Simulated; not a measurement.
# La2In2Pd4, PBE: a self-consistent calculation at fixed positions

Program: an electronic-structure code (development build), plane waves with its own PAW datasets. The cell matches entry 2000487 of the Crystallography Open Database, at 1.036 times its volume per atom.

## Input

Lengths are in Å, energies in eV and positions fractional. Keys for the starting density, mixing and convergence are left out.

```yaml
crystal:
  lattice:
    - [2.349894, 4.07013, 0.0]
    - [-2.349894, 4.07013, 0.0]
    - [0.0, 0.0, 9.465349]
  atoms:
    - { symbol: La, position: [0.3333, 0.3334, 0.25] }
    - { symbol: La, position: [0.6666, 0.6667, 0.75] }
    - { symbol: In, position: [0.0, 0.0, 0.0] }
    - { symbol: In, position: [0.0, 0.0, 0.5] }
    - { symbol: Pd, position: [0.3333, 0.3334, 0.5773] }
    - { symbol: Pd, position: [0.6666, 0.6667, 0.0773] }
    - { symbol: Pd, position: [0.3333, 0.3334, 0.9227] }
    - { symbol: Pd, position: [0.6667, 0.6667, 0.4227] }
kpoints:
  mp_grid: { grid: [5, 5, 2], shift: [0.0, 0.0, 0.5] }
magnetization:
  spin_polarized: false
scf:
  occupations: { method: cold, width: 0.0194 }
  lower_state_search: "off"
hamiltonian:
  pseudopotentials: { kind: paw }
  xc: pbe
basis:
  ecutwfc: 420
```

## Result

- Free energy: -51593.6979 eV per cell, -6449.2122 eV per atom (its zero depends on the PAW datasets)
- Energy extrapolated to zero smearing: -51593.6971 eV per cell
- Valence electrons: 120
- k-points at the start of the run: 25
- Spin: not polarised

Electrons near each atom are the smooth valence density's integral over a sphere (radii in Å: La 1.40, In 1.40, Pd 1.40). The spheres may overlap, only waves up to 11 Å⁻¹ are summed, and the values aren't ionic charges.

| Atom | Electrons |
|---|---|
| La 1 | 8.18 |
| La 2 | 8.18 |
| In 3 | 11.54 |
| In 4 | 11.54 |
| Pd 5 | 17.28 |
| Pd 6 | 17.28 |
| Pd 7 | 17.28 |
| Pd 8 | 17.28 |

Long-wave Fourier components of the smooth valence density, as its integral over the cell times exp(-iG·r), in electrons:

| h k l | d, Å | Re | Im |
|---|---|---|---|
| 0 0 2 | 4.733 | 40.3 | 0.00 |
| 0 1 0 | 4.070 | -15.5 | 0.01 |
| 1 0 0 | 4.070 | -15.5 | -0.01 |
| 1 1 0 | 4.070 | -15.5 | 0.00 |
| 0 1 1 | 3.739 | 12.4 | 0.00 |
| 0 1 -1 | 3.739 | -12.4 | 0.00 |
| 1 0 1 | 3.739 | 12.4 | 0.00 |
| 1 0 -1 | 3.739 | -12.4 | 0.00 |
| 1 1 1 | 3.739 | -12.4 | 0.00 |
| 1 1 -1 | 3.739 | 12.4 | -0.01 |
| 0 1 2 | 3.086 | 6.20 | 0.00 |
| 0 1 -2 | 3.086 | 6.20 | 0.00 |
| 1 0 2 | 3.086 | 6.21 | 0.00 |
| 1 0 -2 | 3.086 | 6.21 | -0.01 |

This state isn't known to be the ground state.
